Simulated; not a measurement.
# S4ZnMg2, a composed functional: a self-consistent calculation at fixed positions

Program: an electronic-structure code (development build), plane waves with its own PAW datasets. The cell is a known structure type with other elements put in, at an estimated volume. It was generated, and needn't be a real material.

## Input

Lengths are in Å, energies in eV and positions fractional. Keys for the starting density, mixing and convergence are left out.

```yaml
crystal:
  lattice:
    - [0.0, 5.407272, 0.0]
    - [5.407272, 0.0, 0.0]
    - [2.703636, 2.703636, -5.014652]
  atoms:
    - { symbol: S, position: [0.37, 0.38, 0.74] }
    - { symbol: S, position: [0.62, 0.11, 0.26] }
    - { symbol: S, position: [0.89, 0.88, 0.74] }
    - { symbol: S, position: [0.12, 0.63, 0.26] }
    - { symbol: Zn, position: [0.5, 0.5, 0.0] }
    - { symbol: Mg, position: [0.75, 0.25, 0.5] }
    - { symbol: Mg, position: [0.0, 0.0, 0.0] }
kpoints:
  mp_grid: { grid: [4, 4, 4], shift: [0.0, 0.0, 0.5] }
magnetization:
  spin_polarized: false
scf:
  occupations: { method: fermi_dirac }
  lower_state_search: "off"
hamiltonian:
  pseudopotentials: { kind: paw }
  xc: { exchange: r2scan, correlation: pbesol }
basis:
  ecutwfc: 500
```

## Result

- Free energy: -10826.7190 eV per cell, -1546.6741 eV per atom (its zero depends on the PAW datasets)
- Energy extrapolated to zero smearing: -10826.6041 eV per cell
- Valence electrons: 56
- k-points at the start of the run: 12
- Spin: not polarised

Electrons near each atom are the smooth valence density's integral over a sphere (radii in Å: S 1.32, Zn 1.40, Mg 1.40). The spheres may overlap, only waves up to 11 Å⁻¹ are summed, and the values aren't ionic charges.

| Atom | Electrons |
|---|---|
| S 1 | 5.38 |
| S 2 | 5.38 |
| S 3 | 5.38 |
| S 4 | 5.38 |
| Zn 5 | 11.37 |
| Mg 6 | 9.55 |
| Mg 7 | 9.53 |

Long-wave Fourier components of the smooth valence density, as its integral over the cell times exp(-iG·r), in electrons:

| h k l | d, Å | Re | Im |
|---|---|---|---|
| 0 0 1 | 5.015 | 9.11 | 0.00 |
| 0 1 0 | 4.760 | -1.36 | -7.94 |
| 0 1 1 | 4.760 | -1.36 | 7.94 |
| 1 0 0 | 4.760 | -1.36 | 7.94 |
| 1 0 1 | 4.760 | -1.36 | -7.94 |
| 1 1 1 | 3.824 | 9.31 | 0.00 |
| 1 -1 0 | 3.824 | 9.31 | 0.00 |
| 1 1 0 | 3.041 | 22.7 | 10.9 |
| 1 1 2 | 3.041 | 22.7 | -10.9 |
| 1 -1 1 | 3.041 | 22.7 | 10.9 |
| 1 -1 -1 | 3.041 | 22.7 | -10.9 |
| 0 1 2 | 2.844 | -1.43 | -7.14 |
| 0 1 -1 | 2.844 | -1.43 | 7.14 |
| 1 0 2 | 2.844 | -1.43 | 7.14 |

This state isn't known to be the ground state.
